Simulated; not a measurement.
# O4Sc2Na2, HSE06: a self-consistent calculation at fixed positions

Program: an electronic-structure code (development build), plane waves with its own PAW datasets. The cell is a known structure type with other elements put in, at an estimated volume. It was generated, and needn't be a real material.

## Input

Lengths are in Å, energies in eV and positions fractional. Keys for the starting density, mixing and convergence are left out.

```yaml
crystal:
  lattice:
    - [2.880052, 0.0, 0.0]
    - [-1.440026, 2.494199, 0.0]
    - [0.0, 0.0, 11.327082]
  atoms:
    - { symbol: O, position: [0.3333, 0.6667, 0.0837] }
    - { symbol: O, position: [0.6666, 0.3333, 0.5837] }
    - { symbol: O, position: [0.3333, 0.6667, 0.4163] }
    - { symbol: O, position: [0.6667, 0.3334, 0.9163] }
    - { symbol: Sc, position: [0.0, 0.0, 0.0] }
    - { symbol: Sc, position: [0.0, 0.0, 0.5] }
    - { symbol: Na, position: [0.6667, 0.3333, 0.25] }
    - { symbol: Na, position: [0.3334, 0.6667, 0.75] }
kpoints:
  mp_grid: { grid: [5, 5, 1], shift: [0, 0, 0] }
magnetization:
  spin_polarized: false
scf:
  occupations: { method: fermi_dirac }
hamiltonian:
  pseudopotentials: { kind: paw }
  xc: hse06
basis:
  ecutwfc: 420
```

## Result

The hybrid ran on the mesh above. Its free energy and density were then corrected to a 7×7×2 mesh, by adding the change that a PBE run showed between the two meshes.

- Free energy: -9522.6939 eV per cell, -1190.3367 eV per atom (its zero depends on the PAW datasets)
- Valence electrons: 64
- k-points at the start of the run: 13
- Spin: not polarised

Electrons near each atom are the smooth valence density's integral over a sphere (radii in Å: O 0.95, Sc 1.40, Na 1.40). The spheres may overlap, only waves up to 11 Å⁻¹ are summed, and the values aren't ionic charges.

| Atom | Electrons |
|---|---|
| O 1 | 5.95 |
| O 2 | 5.95 |
| O 3 | 5.95 |
| O 4 | 5.95 |
| Sc 5 | 11.65 |
| Sc 6 | 11.65 |
| Na 7 | 8.38 |
| Na 8 | 8.38 |

Long-wave Fourier components of the smooth valence density, as the integral over the cell of the density times exp(-iG·r), in electrons:

| h k l | d, Å | Re | Im |
|---|---|---|---|
| 0 0 2 | 5.663 | 13.5 | 0.00 |
| 0 0 4 | 2.832 | 15.9 | 0.00 |
| 0 1 0 | 2.494 | -3.52 | 0.00 |
| 1 0 0 | 2.494 | -3.53 | 0.00 |
| 1 -1 0 | 2.494 | -3.53 | 0.00 |
| 0 1 1 | 2.436 | -3.67 | 0.00 |
| 0 1 -1 | 2.436 | 3.67 | 0.00 |
| 1 0 1 | 2.436 | 3.67 | 0.00 |
| 1 0 -1 | 2.436 | -3.67 | 0.01 |
| 1 -1 1 | 2.436 | -3.67 | 0.01 |
| 1 -1 -1 | 2.436 | 3.67 | -0.01 |
| 0 1 2 | 2.283 | 12.0 | 0.00 |
| 0 1 -2 | 2.283 | 12.0 | 0.00 |
| 1 0 2 | 2.283 | 12.0 | 0.00 |

This state isn't known to be the ground state.
